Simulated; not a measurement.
# Se4I4P4, PBE: a self-consistent calculation at fixed positions

Program: an electronic-structure code (development build), plane waves with its own PAW datasets. The cell is a known structure type with other elements put in, then strained and with its atoms displaced. It was generated, and needn't be a real material.

## Input

Lengths are in Å, energies in eV and positions fractional. Keys for the starting density, mixing and convergence are left out.

```yaml
crystal:
  lattice:
    - [8.671269, -0.008395, 0.190741]
    - [-0.003979, 4.344226, -0.080915]
    - [-0.436762, -0.187757, 10.198411]
  atoms:
    - { symbol: Se, position: [0.08373, 0.039087, 0.179117] }
    - { symbol: Se, position: [0.39844, 0.526292, 0.320773] }
    - { symbol: Se, position: [0.892028, 0.912162, 0.810446] }
    - { symbol: Se, position: [0.580954, 0.413723, 0.670548] }
    - { symbol: I, position: [0.303534, 0.502588, 0.927142] }
    - { symbol: I, position: [0.227776, 0.990992, 0.593409] }
    - { symbol: I, position: [0.725902, 0.532803, 0.066241] }
    - { symbol: I, position: [0.784459, 0.968971, 0.413774] }
    - { symbol: P, position: [0.353845, 0.148379, 0.141144] }
    - { symbol: P, position: [0.13362, 0.632963, 0.356781] }
    - { symbol: P, position: [0.637063, 0.851981, 0.875864] }
    - { symbol: P, position: [0.86245, 0.383483, 0.641994] }
kpoints:
  mp_grid: { grid: [2, 4, 2], shift: [0.5, 0.5, 0.5] }
magnetization:
  spin_polarized: false
scf:
  occupations: { method: fermi_dirac, width: 0.1125 }
  lower_state_search: "off"
hamiltonian:
  pseudopotentials: { kind: paw }
  xc: pbe
basis:
  ecutwfc: 420
```

## Result

- Free energy: -54949.2272 eV per cell, -4579.1023 eV per atom (its zero depends on the PAW datasets)
- Energy extrapolated to zero smearing: -54949.2166 eV per cell
- Valence electrons: 152
- k-points at the start of the run: 8
- Spin: not polarised

Electrons near each atom are the smooth valence density's integral over a sphere (radii in Å: Se 1.40, I 1.40, P 1.39). The spheres may overlap, only waves up to 11 Å⁻¹ are summed, and the values aren't ionic charges.

| Atom | Electrons |
|---|---|
| Se 1 | 14.80 |
| Se 2 | 14.89 |
| Se 3 | 14.85 |
| Se 4 | 14.74 |
| I 5 | 15.00 |
| I 6 | 14.99 |
| I 7 | 15.04 |
| I 8 | 14.98 |
| P 9 | 4.12 |
| P 10 | 4.01 |
| P 11 | 4.14 |
| P 12 | 3.93 |

Long-wave Fourier components of the smooth valence density, as its integral over the cell times exp(-iG·r), in electrons:

| h k l | d, Å | Re | Im |
|---|---|---|---|
| 0 0 1 | 10.200 | 0.68 | 0.93 |
| 1 0 0 | 8.671 | -2.29 | 0.65 |
| 1 0 -1 | 6.676 | 13.4 | 4.57 |
| 1 0 1 | 6.540 | -7.03 | -1.97 |
| 0 0 2 | 5.100 | -6.96 | -1.81 |
| 1 0 -2 | 4.437 | -0.57 | 3.86 |
| 1 0 2 | 4.357 | -7.54 | 0.70 |
| 0 1 0 | 4.342 | -0.79 | 5.41 |
| 2 0 0 | 4.336 | -28.5 | 8.66 |
| 0 1 -1 | 4.050 | -19.0 | 2.89 |
| 2 0 -1 | 4.021 | 0.27 | 2.26 |
| 2 0 1 | 3.961 | -2.69 | 0.69 |
| 0 1 1 | 3.943 | -18.3 | 3.70 |
| 1 -1 0 | 3.887 | 49.2 | -4.76 |

This state isn't known to be the ground state.
